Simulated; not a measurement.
# NaBr6YCs2, r2SCANh: a self-consistent calculation at fixed positions

Program: an electronic-structure code (development build), plane waves with its own PAW datasets. The cell matches entry 4344488 of the Crystallography Open Database, at 1.000 times its volume per atom.

## Input

Lengths are in Å, energies in eV and positions fractional. Keys for the starting density, mixing and convergence are left out.

```yaml
crystal:
  lattice:
    - [0.0, 5.652189, 5.652189]
    - [5.652189, 0.0, 5.652189]
    - [5.652189, 5.652189, 0.0]
  atoms:
    - { symbol: Na, position: [0.5, 0.5, 0.5] }
    - { symbol: Br, position: [0.7554, 0.2446, 0.2446] }
    - { symbol: Br, position: [0.2446, 0.7554, 0.2446] }
    - { symbol: Br, position: [0.2446, 0.7554, 0.7554] }
    - { symbol: Br, position: [0.7554, 0.2446, 0.7554] }
    - { symbol: Br, position: [0.2446, 0.2446, 0.7554] }
    - { symbol: Br, position: [0.7554, 0.7554, 0.2446] }
    - { symbol: "Y", position: [0.0, 0.0, 0.0] }
    - { symbol: Cs, position: [0.25, 0.25, 0.25] }
    - { symbol: Cs, position: [0.75, 0.75, 0.75] }
kpoints:
  mp_grid: { grid: [2, 2, 2], shift: [0, 0, 0] }
magnetization:
  spin_polarized: false
scf:
  occupations: { method: methfessel_paxton, width: 0.0188 }
hamiltonian:
  pseudopotentials: { kind: paw }
  xc: r2scanh
basis:
  ecutwfc: 500
```

## Result

The hybrid ran on the mesh above. Its free energy and density were then corrected to a 3×3×3 mesh, by adding the change that an r2SCAN run showed between the two meshes.

- Free energy: -33497.2442 eV per cell, -3349.7244 eV per atom (its zero depends on the PAW datasets)
- Valence electrons: 80
- k-points at the start of the run: 3
- Spin: not polarised

Electrons near each atom are the smooth valence density's integral over a sphere (radii in Å: Na 1.40, Br 1.40, Y 1.40, Cs 1.40). The spheres may overlap, only waves up to 11 Å⁻¹ are summed, and the values aren't ionic charges.

| Atom | Electrons |
|---|---|
| Na 1 | 8.26 |
| Br 2 | 6.15 |
| Br 3 | 6.15 |
| Br 4 | 6.15 |
| Br 5 | 6.15 |
| Br 6 | 6.15 |
| Br 7 | 6.15 |
| Y 8 | 8.76 |
| Cs 9 | 6.67 |
| Cs 10 | 6.67 |

Long-wave Fourier components of the smooth valence density, as its integral over the cell times exp(-iG·r), in electrons:

| h k l | d, Å | Re | Im |
|---|---|---|---|
| 0 0 1 | 6.527 | 1.93 | 0.00 |
| 0 1 0 | 6.527 | 1.93 | 0.00 |
| 1 0 0 | 6.527 | 1.93 | 0.00 |
| 1 1 1 | 6.527 | 1.93 | 0.00 |
| 0 1 1 | 5.652 | 14.9 | 0.00 |
| 1 0 1 | 5.652 | 14.9 | 0.00 |
| 1 1 0 | 5.652 | 14.9 | 0.00 |
| 0 1 -1 | 3.997 | 14.6 | 0.00 |
| 1 0 -1 | 3.997 | 14.6 | 0.00 |
| 1 1 2 | 3.997 | 14.6 | 0.00 |
| 1 -1 0 | 3.997 | 14.6 | 0.00 |
| 1 2 1 | 3.997 | 14.6 | 0.00 |
| 2 1 1 | 3.997 | 14.6 | 0.00 |
| 0 1 2 | 3.408 | -1.32 | 0.00 |

This state isn't known to be the ground state.
